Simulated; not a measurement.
# Li4C2O6, r2SCAN: a self-consistent calculation at fixed positions

Program: an electronic-structure code (development build), plane waves with its own PAW datasets. The cell is a slab in vacuum. It was generated, and needn't be a real material.

## Input

Lengths are in Å, energies in eV and positions fractional. Keys for the starting density, mixing and convergence are left out.

```yaml
crystal:
  lattice:
    - [4.826245, 0.0, 0.0]
    - [2.34305, -5.675504, 0.0]
    - [0.0, 0.0, 11.291203]
  atoms:
    - { symbol: Li, position: [0.741547, 0.175693, 0.080334] }
    - { symbol: Li, position: [0.652511, 0.438618, 0.302459] }
    - { symbol: Li, position: [0.665752, 0.942762, 0.28309] }
    - { symbol: Li, position: [0.813648, 0.697834, 0.039171] }
    - { symbol: C, position: [0.246548, 0.820585, 0.148048] }
    - { symbol: C, position: [0.198643, 0.303014, 0.206882] }
    - { symbol: O, position: [0.406306, 0.759508, 0.066226] }
    - { symbol: O, position: [0.027459, 0.361445, 0.287107] }
    - { symbol: O, position: [0.403438, 0.78789, 0.260304] }
    - { symbol: O, position: [0.971024, 0.885303, 0.149238] }
    - { symbol: O, position: [0.002768, 0.370806, 0.098139] }
    - { symbol: O, position: [0.473127, 0.256532, 0.207669] }
kpoints:
  mp_grid: { grid: [4, 3, 1], shift: [0.0, 0.5, 0.0] }
magnetization:
  spin_polarized: false
scf:
  occupations: { method: fermi_dirac }
  lower_state_search: "off"
hamiltonian:
  pseudopotentials: { kind: paw }
  xc: r2scan
basis:
  ecutwfc: 500
```

## Result

- Free energy: -4739.0501 eV per cell, -394.9208 eV per atom (its zero depends on the PAW datasets)
- Energy extrapolated to zero smearing: -4739.0501 eV per cell
- Valence electrons: 56
- k-points at the start of the run: 7
- Spin: not polarised

Electrons near each atom are the smooth valence density's integral over a sphere (radii in Å: Li 1.40, C 1.06, O 0.95). The spheres may overlap, only waves up to 11 Å⁻¹ are summed, and the values aren't ionic charges.

| Atom | Electrons |
|---|---|
| Li 1 | 3.43 |
| Li 2 | 3.74 |
| Li 3 | 3.25 |
| Li 4 | 3.23 |
| C 5 | 6.20 |
| C 6 | 5.95 |
| O 7 | 6.17 |
| O 8 | 6.16 |
| O 9 | 5.81 |
| O 10 | 6.10 |
| O 11 | 5.74 |
| O 12 | 6.08 |

Long-wave Fourier components of the smooth valence density, as its integral over the cell times exp(-iG·r), in electrons:

| h k l | d, Å | Re | Im |
|---|---|---|---|
| 0 0 1 | 11.291 | 20.6 | -42.3 |
| 0 1 0 | 5.676 | -1.33 | 0.76 |
| 0 0 2 | 5.646 | -16.0 | -20.0 |
| 0 1 1 | 5.071 | -1.01 | 4.99 |
| 0 1 -1 | 5.071 | 3.37 | 3.68 |
| 1 0 0 | 4.461 | 1.20 | -4.78 |
| 1 1 0 | 4.422 | -1.01 | -7.47 |
| 1 0 1 | 4.149 | -2.00 | -1.36 |
| 1 0 -1 | 4.149 | 7.33 | -1.40 |
| 1 1 1 | 4.117 | -2.05 | -0.57 |
| 1 1 -1 | 4.117 | 6.08 | -3.15 |
| 0 1 2 | 4.003 | 2.33 | 2.96 |
| 0 1 -2 | 4.003 | -2.75 | 9.56 |
| 0 0 3 | 3.764 | -3.39 | 1.25 |

This state isn't known to be the ground state.
